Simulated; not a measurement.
# La2Ge2Se8Cd2, r2SCAN: a self-consistent calculation at fixed positions

Program: an electronic-structure code (development build), plane waves with its own PAW datasets. The cell is a known structure type with other elements put in, then strained and with its atoms displaced. It was generated, and needn't be a real material.

## Input

Lengths are in Å, energies in eV and positions fractional. Keys for the starting density, mixing and convergence are left out.

```yaml
crystal:
  lattice:
    - [-10.610779, 0.139644, 0.072277]
    - [0.046579, -5.330661, 3.292522]
    - [-0.091441, 5.305597, 3.252612]
  atoms:
    - { symbol: La, position: [0.504335, 0.664716, 0.654055] }
    - { symbol: La, position: [0.000248, 0.648675, 0.663731] }
    - { symbol: Ge, position: [0.24914, 0.928807, 0.388797] }
    - { symbol: Ge, position: [0.744308, 0.343025, 0.907402] }
    - { symbol: Se, position: [0.247823, 0.337598, 0.458681] }
    - { symbol: Se, position: [0.743804, 0.449794, 0.34219] }
    - { symbol: Se, position: [0.424041, 0.719298, 0.174571] }
    - { symbol: Se, position: [0.573427, 0.167284, 0.718092] }
    - { symbol: Se, position: [0.079648, 0.69796, 0.186819] }
    - { symbol: Se, position: [0.929146, 0.187018, 0.710949] }
    - { symbol: Se, position: [0.74602, 0.736171, 0.912606] }
    - { symbol: Se, position: [0.251897, 0.924437, 0.765788] }
    - { symbol: Cd, position: [0.244103, 0.365826, 0.034205] }
    - { symbol: Cd, position: [0.752644, 0.025722, 0.366005] }
kpoints:
  mp_grid: { grid: [2, 3, 3], shift: [0.0, 0.5, 0.5] }
magnetization:
  spin_polarized: false
scf:
  occupations: { method: fermi_dirac }
  lower_state_search: "off"
hamiltonian:
  pseudopotentials: { kind: paw }
  xc: r2scan
basis:
  ecutwfc: 500
```

## Result

- Free energy: -81509.6935 eV per cell, -5822.1210 eV per atom (its zero depends on the PAW datasets)
- Energy extrapolated to zero smearing: -81509.5986 eV per cell
- Valence electrons: 218
- k-points at the start of the run: 10
- Spin: not polarised

Electrons near each atom are the smooth valence density's integral over a sphere (radii in Å: La 1.40, Ge 1.40, Se 1.40, Cd 1.40). The spheres may overlap, only waves up to 11 Å⁻¹ are summed, and the values aren't ionic charges.

| Atom | Electrons |
|---|---|
| La 1 | 8.11 |
| La 2 | 8.10 |
| Ge 3 | 13.26 |
| Ge 4 | 13.34 |
| Se 5 | 15.12 |
| Se 6 | 15.09 |
| Se 7 | 15.15 |
| Se 8 | 15.26 |
| Se 9 | 15.19 |
| Se 10 | 15.17 |
| Se 11 | 15.20 |
| Se 12 | 15.22 |
| Cd 13 | 18.81 |
| Cd 14 | 18.74 |

Long-wave Fourier components of the smooth valence density, as its integral over the cell times exp(-iG·r), in electrons:

| h k l | d, Å | Re | Im |
|---|---|---|---|
| 1 0 0 | 10.607 | -0.41 | -0.72 |
| 0 1 0 | 5.593 | -2.99 | -1.84 |
| 0 0 1 | 5.554 | -4.36 | 2.91 |
| 0 1 -1 | 5.317 | -45.3 | -1.98 |
| 2 0 0 | 5.304 | -66.7 | -4.60 |
| 1 0 1 | 4.973 | -15.5 | -1.57 |
| 1 -1 0 | 4.952 | -16.3 | 2.37 |
| 1 1 0 | 4.943 | 10.2 | -2.21 |
| 1 0 -1 | 4.870 | 12.8 | -0.38 |
| 1 -1 1 | 4.804 | 20.3 | -0.38 |
| 1 1 -1 | 4.704 | -23.3 | 1.13 |
| 2 0 1 | 3.885 | -2.46 | 21.2 |
| 2 -1 0 | 3.852 | -2.39 | -20.3 |
| 2 1 0 | 3.845 | -4.22 | 27.0 |

This state isn't known to be the ground state.
